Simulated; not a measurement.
# Mg4Pt2Si2, a composed functional: a self-consistent calculation at fixed positions

Program: an electronic-structure code (development build), plane waves with its own PAW datasets. The cell matches entry 9007784 of the Crystallography Open Database, at 1.041 times its volume per atom.

## Input

Lengths are in Å, energies in eV and positions fractional. Keys for the starting density, mixing and convergence are left out.

```yaml
crystal:
  lattice:
    - [2.155933, 3.734184, 0.0]
    - [-2.155933, 3.734184, 0.0]
    - [0.0, 0.0, 8.658195]
  atoms:
    - { symbol: Mg, position: [0.33333, 0.33334, 0.5782] }
    - { symbol: Mg, position: [0.66666, 0.66667, 0.0782] }
    - { symbol: Mg, position: [0.33333, 0.33334, 0.9218] }
    - { symbol: Mg, position: [0.66667, 0.66667, 0.4218] }
    - { symbol: Pt, position: [0.33333, 0.33334, 0.25] }
    - { symbol: Pt, position: [0.66666, 0.66667, 0.75] }
    - { symbol: Si, position: [0.0, 0.0, 0.25] }
    - { symbol: Si, position: [0.0, 0.0, 0.75] }
kpoints:
  mp_grid: { grid: [5, 5, 2], shift: [0.0, 0.0, 0.0] }
magnetization:
  spin_polarized: false
scf:
  occupations: { method: fermi_dirac, width: 0.0339 }
  lower_state_search: "off"
hamiltonian:
  pseudopotentials: { kind: paw }
  xc:
    exchange: { pbe: { weight: 1.0, kappa: 0.938, mu: 0.2251 } }
    correlation: lda
basis:
  ecutwfc: 420
```

## Result

- Free energy: -34312.8872 eV per cell, -4289.1109 eV per atom (its zero depends on the PAW datasets)
- Energy extrapolated to zero smearing: -34312.8787 eV per cell
- Valence electrons: 84
- k-points at the start of the run: 10
- Spin: not polarised

Electrons near each atom are the smooth valence density's integral over a sphere (radii in Å: Mg 1.40, Pt 1.40, Si 1.40). The spheres may overlap, only waves up to 11 Å⁻¹ are summed, and the values aren't ionic charges.

| Atom | Electrons |
|---|---|
| Mg 1 | 9.04 |
| Mg 2 | 9.04 |
| Mg 3 | 9.04 |
| Mg 4 | 9.04 |
| Pt 5 | 17.18 |
| Pt 6 | 17.18 |
| Si 7 | 3.47 |
| Si 8 | 3.47 |

Long-wave Fourier components of the smooth valence density, as its integral over the cell times exp(-iG·r), in electrons:

| h k l | d, Å | Re | Im |
|---|---|---|---|
| 0 0 2 | 4.329 | -14.4 | 0.00 |
| 0 1 0 | 3.734 | -25.0 | 0.00 |
| 1 0 0 | 3.734 | -25.0 | 0.00 |
| 1 1 0 | 3.734 | -25.0 | 0.00 |
| 0 1 1 | 3.429 | -8.88 | 0.00 |
| 0 1 -1 | 3.429 | 8.88 | 0.00 |
| 1 0 1 | 3.429 | -8.88 | 0.00 |
| 1 0 -1 | 3.429 | 8.88 | 0.00 |
| 1 1 1 | 3.429 | 8.88 | 0.00 |
| 1 1 -1 | 3.429 | -8.88 | 0.00 |
| 0 1 2 | 2.828 | 0.78 | 0.00 |
| 0 1 -2 | 2.828 | 0.78 | 0.00 |
| 1 0 2 | 2.828 | 0.78 | 0.00 |
| 1 0 -2 | 2.828 | 0.78 | 0.00 |

This state isn't known to be the ground state.
